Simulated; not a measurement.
# K2CdSe2O6S, a composed functional: a self-consistent calculation at fixed positions

Program: an electronic-structure code (development build), plane waves with its own PAW datasets. The cell is a crystal's, with a point defect. It was generated, and needn't be a real material.

## Input

Lengths are in Å, energies in eV and positions fractional. Keys for the starting density, mixing and convergence are left out.

```yaml
crystal:
  lattice:
    - [6.065561, -0.034876, 0.087364]
    - [-3.062984, 5.109882, -0.093025]
    - [0.116987, -3.458122, 6.651332]
  atoms:
    - { symbol: K, position: [0.802524, 0.610458, 0.411821] }
    - { symbol: K, position: [0.201373, 0.417261, 0.583513] }
    - { symbol: Cd, position: [0.998805, 0.998725, 0.990029] }
    - { symbol: Se, position: [0.628577, 0.258523, 0.887394] }
    - { symbol: Se, position: [0.374253, 0.754555, 0.138347] }
    - { symbol: O, position: [0.779916, 0.056778, 0.779774] }
    - { symbol: O, position: [0.723866, 0.467577, 0.768213] }
    - { symbol: O, position: [0.288779, 0.039328, 0.765129] }
    - { symbol: O, position: [0.261329, 0.952694, 0.231575] }
    - { symbol: O, position: [0.728408, 0.976181, 0.247897] }
    - { symbol: O, position: [0.257406, 0.502156, 0.239314] }
    - { symbol: S, position: [0.37721, 0.039283, 0.573138] }
kpoints:
  mp_grid: { grid: [4, 4, 3], shift: [0.5, 0.0, 0.0] }
magnetization:
  spin_polarized: false
scf:
  occupations: { method: gaussian, width: 0.1605 }
  lower_state_search: "off"
hamiltonian:
  pseudopotentials: { kind: paw }
  xc: { exchange: { pbe: 0.82, rpbe: 0.18 }, correlation: lda }
total_charge: 1
basis:
  ecutwfc: 420
```

## Result

- Free energy: -26817.2390 eV per cell, -2234.7699 eV per atom (its zero depends on the PAW datasets)
- Energy extrapolated to zero smearing: -26817.1988 eV per cell
- Valence electrons: 111
- k-points at the start of the run: 24
- Spin: not polarised

Electrons near each atom are the smooth valence density's integral over a sphere (radii in Å: K 1.40, Cd 1.40, Se 1.40, O 0.95, S 1.32). The spheres may overlap, only waves up to 11 Å⁻¹ are summed, and the values aren't ionic charges.

| Atom | Electrons |
|---|---|
| K 1 | 7.80 |
| K 2 | 7.82 |
| Cd 3 | 18.45 |
| Se 4 | 16.50 |
| Se 5 | 16.81 |
| O 6 | 5.62 |
| O 7 | 5.75 |
| O 8 | 6.03 |
| O 9 | 5.89 |
| O 10 | 5.61 |
| O 11 | 5.66 |
| S 12 | 6.38 |

Long-wave Fourier components of the smooth valence density, as its integral over the cell times exp(-iG·r), in electrons:

| h k l | d, Å | Re | Im |
|---|---|---|---|
| 0 0 1 | 6.615 | 23.8 | 1.09 |
| 1 0 0 | 5.034 | -3.04 | -2.76 |
| 1 -1 0 | 5.020 | -3.10 | -3.30 |
| 0 1 -1 | 4.955 | -6.51 | -3.25 |
| 1 -1 1 | 4.698 | 20.9 | 2.69 |
| 1 0 -1 | 4.567 | 18.6 | 3.24 |
| 0 1 0 | 4.495 | 19.0 | -1.65 |
| 1 0 1 | 3.612 | -12.7 | 4.53 |
| 0 1 -2 | 3.588 | -14.6 | -1.99 |
| 1 -1 -1 | 3.541 | -15.6 | -0.87 |
| 0 0 2 | 3.308 | -6.36 | 1.39 |
| 1 -1 2 | 3.217 | 39.3 | 0.28 |
| 1 0 -2 | 3.129 | 45.2 | -2.55 |
| 0 1 1 | 3.102 | 43.4 | -0.32 |

This state isn't known to be the ground state.
